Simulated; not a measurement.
# Au4Sb8La4, r2SCAN: a self-consistent calculation at fixed positions

Program: an electronic-structure code (development build), plane waves with its own PAW datasets. The cell is a slab in vacuum. It was generated, and needn't be a real material.

## Input

Lengths are in Å, energies in eV and positions fractional. Keys for the starting density, mixing and convergence are left out.

```yaml
crystal:
  lattice:
    - [4.547904, 0.0, 0.0]
    - [0.094604, -11.584188, 0.0]
    - [0.0, 0.0, 16.427564]
  atoms:
    - { symbol: Au, position: [0.772608, 0.138692, 0.225749] }
    - { symbol: Au, position: [0.795378, 0.30582, 0.476204] }
    - { symbol: Au, position: [0.244757, 0.064147, 0.091075] }
    - { symbol: Au, position: [0.286892, 0.22157, 0.348957] }
    - { symbol: Sb, position: [0.269747, 0.287812, 0.181222] }
    - { symbol: Sb, position: [0.281623, 0.445766, 0.434977] }
    - { symbol: Sb, position: [0.743602, 0.913874, 0.135157] }
    - { symbol: Sb, position: [0.784627, 0.08237, 0.391114] }
    - { symbol: La, position: [0.244238, 0.771951, 0.031398] }
    - { symbol: La, position: [0.269491, 0.934617, 0.285378] }
    - { symbol: La, position: [0.758746, 0.269636, 0.030203] }
    - { symbol: La, position: [0.760735, 0.426165, 0.288402] }
    - { symbol: Sb, position: [0.755889, 0.562364, 0.09454] }
    - { symbol: Sb, position: [0.790118, 0.723274, 0.344376] }
    - { symbol: Sb, position: [0.275402, 0.64409, 0.217024] }
    - { symbol: Sb, position: [0.293568, 0.801524, 0.4729] }
kpoints:
  mp_grid: { grid: [4, 2, 1], shift: [0.5, 0.5, 0.0] }
magnetization:
  spin_polarized: false
scf:
  occupations: { method: fermi_dirac }
  lower_state_search: "off"
hamiltonian:
  pseudopotentials: { kind: paw }
  xc: r2scan
basis:
  ecutwfc: 500
```

## Result

- Free energy: -129711.1824 eV per cell, -8106.9489 eV per atom (its zero depends on the PAW datasets)
- Energy extrapolated to zero smearing: -129711.0008 eV per cell
- Valence electrons: 240
- k-points at the start of the run: 4
- Spin: not polarised

Electrons near each atom are the smooth valence density's integral over a sphere (radii in Å: Au 1.40, Sb 1.40, La 1.40). The spheres may overlap, only waves up to 11 Å⁻¹ are summed, and the values aren't ionic charges.

| Atom | Electrons |
|---|---|
| Au 1 | 17.84 |
| Au 2 | 17.72 |
| Au 3 | 17.77 |
| Au 4 | 17.84 |
| Sb 5 | 13.14 |
| Sb 6 | 13.00 |
| Sb 7 | 13.12 |
| Sb 8 | 13.06 |
| La 9 | 8.13 |
| La 10 | 8.14 |
| La 11 | 8.08 |
| La 12 | 8.14 |
| Sb 13 | 13.04 |
| Sb 14 | 12.99 |
| Sb 15 | 13.01 |
| Sb 16 | 12.87 |

Long-wave Fourier components of the smooth valence density, as the integral over the cell of the density times exp(-iG·r), in electrons:

| h k l | d, Å | Re | Im |
|---|---|---|---|
| 0 0 1 | 16.428 | -11.7 | -148 |
| 0 1 0 | 11.584 | 13.9 | -30.9 |
| 0 1 1 | 9.467 | -6.48 | -0.22 |
| 0 1 -1 | 9.467 | 34.3 | 27.7 |
| 0 0 2 | 8.214 | 4.20 | -0.41 |
| 0 1 2 | 6.700 | 1.63 | -6.97 |
| 0 1 -2 | 6.700 | -19.1 | 11.8 |
| 0 2 0 | 5.792 | -29.2 | -11.0 |
| 0 0 3 | 5.476 | -15.2 | -47.8 |
| 0 2 1 | 5.463 | 0.34 | -10.9 |
| 0 2 -1 | 5.463 | 44.3 | -34.1 |
| 0 1 3 | 4.951 | 1.70 | -0.99 |
| 0 1 -3 | 4.951 | 8.65 | 9.46 |
| 0 2 2 | 4.734 | -12.9 | 6.59 |

This state isn't known to be the ground state.
